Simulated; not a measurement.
# InPd2Dy, a composed functional: a self-consistent calculation at fixed positions

Program: an electronic-structure code (development build), plane waves with its own PAW datasets. The cell is a known structure type with other elements put in, then strained and with its atoms displaced. It was generated, and needn't be a real material.

## Input

Lengths are in Å, energies in eV and positions fractional. Keys for the starting density, mixing and convergence are left out.

```yaml
crystal:
  lattice:
    - [-0.064932, 3.467238, 3.371612]
    - [3.361399, 0.034737, 3.271943]
    - [3.43997, 3.446141, -0.043835]
  atoms:
    - { symbol: In, position: [0.979154, 0.999871, 0.014161] }
    - { symbol: Pd, position: [0.32027, 0.167768, 0.235927] }
    - { symbol: Pd, position: [0.723189, 0.675043, 0.749418] }
    - { symbol: Dy, position: [0.484311, 0.518391, 0.508371] }
kpoints:
  mp_grid: { grid: [5, 5, 5], shift: [0.5, 0.5, 0.5] }
magnetization:
  spin_polarized: false
scf:
  occupations: { method: methfessel_paxton, width: 0.0888 }
  lower_state_search: "off"
hamiltonian:
  pseudopotentials: { kind: paw }
  xc: { exchange: { rpw86: 0.89, slater: 0.11 }, correlation: pbesol }
basis:
  ecutwfc: 420
```

## Result

- Free energy: -30274.4053 eV per cell, -7568.6013 eV per atom (its zero depends on the PAW datasets)
- Energy extrapolated to zero smearing: -30274.4001 eV per cell
- Valence electrons: 69
- k-points at the start of the run: 63
- Spin: not polarised

Electrons near each atom are the smooth valence density's integral over a sphere (radii in Å: In 1.40, Pd 1.40, Dy 1.40). The spheres may overlap, only waves up to 11 Å⁻¹ are summed, and the values aren't ionic charges.

| Atom | Electrons |
|---|---|
| In 1 | 11.59 |
| Pd 2 | 17.39 |
| Pd 3 | 17.39 |
| Dy 4 | 18.14 |

Long-wave Fourier components of the smooth valence density, as its integral over the cell times exp(-iG·r), in electrons:

| h k l | d, Å | Re | Im |
|---|---|---|---|
| 1 0 0 | 4.003 | -14.1 | 0.88 |
| 0 0 1 | 3.970 | -4.53 | 0.02 |
| 1 1 1 | 3.901 | 0.44 | 4.01 |
| 0 1 0 | 3.848 | -4.97 | 2.02 |
| 1 0 1 | 3.439 | -2.52 | 3.25 |
| 0 1 1 | 3.431 | 0.05 | -16.3 |
| 1 1 0 | 3.341 | -0.95 | -7.66 |
| 1 0 -1 | 2.446 | 34.4 | -0.35 |
| 1 1 2 | 2.434 | 33.5 | 6.59 |
| 1 -1 0 | 2.423 | 30.9 | -7.60 |
| 2 1 1 | 2.417 | 32.2 | 5.63 |
| 0 1 -1 | 2.377 | 33.1 | 7.95 |
| 1 2 1 | 2.344 | 27.0 | 12.4 |
| 1 -1 -1 | 2.090 | 0.50 | -4.92 |

This state isn't known to be the ground state.
